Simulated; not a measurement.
# NiHgCl6Cs2, PBE: a self-consistent calculation at fixed positions

Program: an electronic-structure code (development build), plane waves with its own PAW datasets. The cell is a known structure type with other elements put in, then strained and with its atoms displaced. It was generated, and needn't be a real material.

## Input

Lengths are in Å, energies in eV and positions fractional. Keys for the starting density, mixing and convergence are left out.

```yaml
crystal:
  lattice:
    - [0.111871, 7.026369, 0.118594]
    - [7.412679, 0.111871, 0.035491]
    - [3.736311, 3.482361, -5.589021]
  atoms:
    - { symbol: Ni, position: [0.986584, 0.002098, 0.02786] }
    - { symbol: Hg, position: [0.476489, 0.485513, 0.997607] }
    - { symbol: Cl, position: [0.300605, 0.299104, 0.376255] }
    - { symbol: Cl, position: [0.686181, 0.663797, 0.572842] }
    - { symbol: Cs, position: [0.768171, 0.262281, 0.520022] }
    - { symbol: Cs, position: [0.262569, 0.759704, 0.514061] }
    - { symbol: Cl, position: [0.230665, 0.20611, 0.980776] }
    - { symbol: Cl, position: [0.236242, 0.768135, 0.973015] }
    - { symbol: Cl, position: [0.768063, 0.737938, 0.001404] }
    - { symbol: Cl, position: [0.811132, 0.206684, 0.982747] }
kpoints:
  mp_grid: { grid: [3, 3, 3], shift: [0.5, 0.0, 0.5] }
magnetization:
  spin_polarized: false
scf:
  occupations: { method: fermi_dirac }
  lower_state_search: "off"
hamiltonian:
  pseudopotentials: { kind: paw }
  xc: pbe
basis:
  ecutwfc: 420
```

## Result

- Free energy: -37481.5795 eV per cell, -3748.1580 eV per atom (its zero depends on the PAW datasets)
- Energy extrapolated to zero smearing: -37481.5426 eV per cell
- Valence electrons: 98
- k-points at the start of the run: 14
- Spin: not polarised

Electrons near each atom are the smooth valence density's integral over a sphere (radii in Å: Ni 1.38, Hg 1.40, Cl 1.28, Cs 1.40). The spheres may overlap, only waves up to 11 Å⁻¹ are summed, and the values aren't ionic charges.

| Atom | Electrons |
|---|---|
| Ni 1 | 17.94 |
| Hg 2 | 18.74 |
| Cl 3 | 6.39 |
| Cl 4 | 6.23 |
| Cs 5 | 6.69 |
| Cs 6 | 6.69 |
| Cl 7 | 6.28 |
| Cl 8 | 6.22 |
| Cl 9 | 6.16 |
| Cl 10 | 6.47 |

Long-wave Fourier components of the smooth valence density, as its integral over the cell times exp(-iG·r), in electrons:

| h k l | d, Å | Re | Im |
|---|---|---|---|
| 0 1 0 | 6.226 | -2.43 | -1.89 |
| 0 1 1 | 6.177 | 0.82 | -4.66 |
| 1 0 0 | 6.055 | -0.58 | -1.74 |
| 1 0 1 | 5.884 | 1.16 | -4.68 |
| 0 0 1 | 5.664 | 34.5 | -0.46 |
| 1 1 1 | 5.177 | 31.8 | 7.41 |
| 1 -1 0 | 5.020 | 32.8 | 2.38 |
| 1 1 0 | 3.879 | 31.8 | -0.32 |
| 1 -1 -1 | 3.789 | 30.9 | 8.12 |
| 1 1 2 | 3.766 | 29.5 | -7.83 |
| 1 -1 1 | 3.725 | 31.4 | -2.12 |
| 0 2 1 | 3.705 | 28.7 | -4.82 |
| 2 0 1 | 3.511 | 27.8 | 4.55 |
| 0 1 -1 | 3.376 | 9.63 | 0.85 |

This state isn't known to be the ground state.
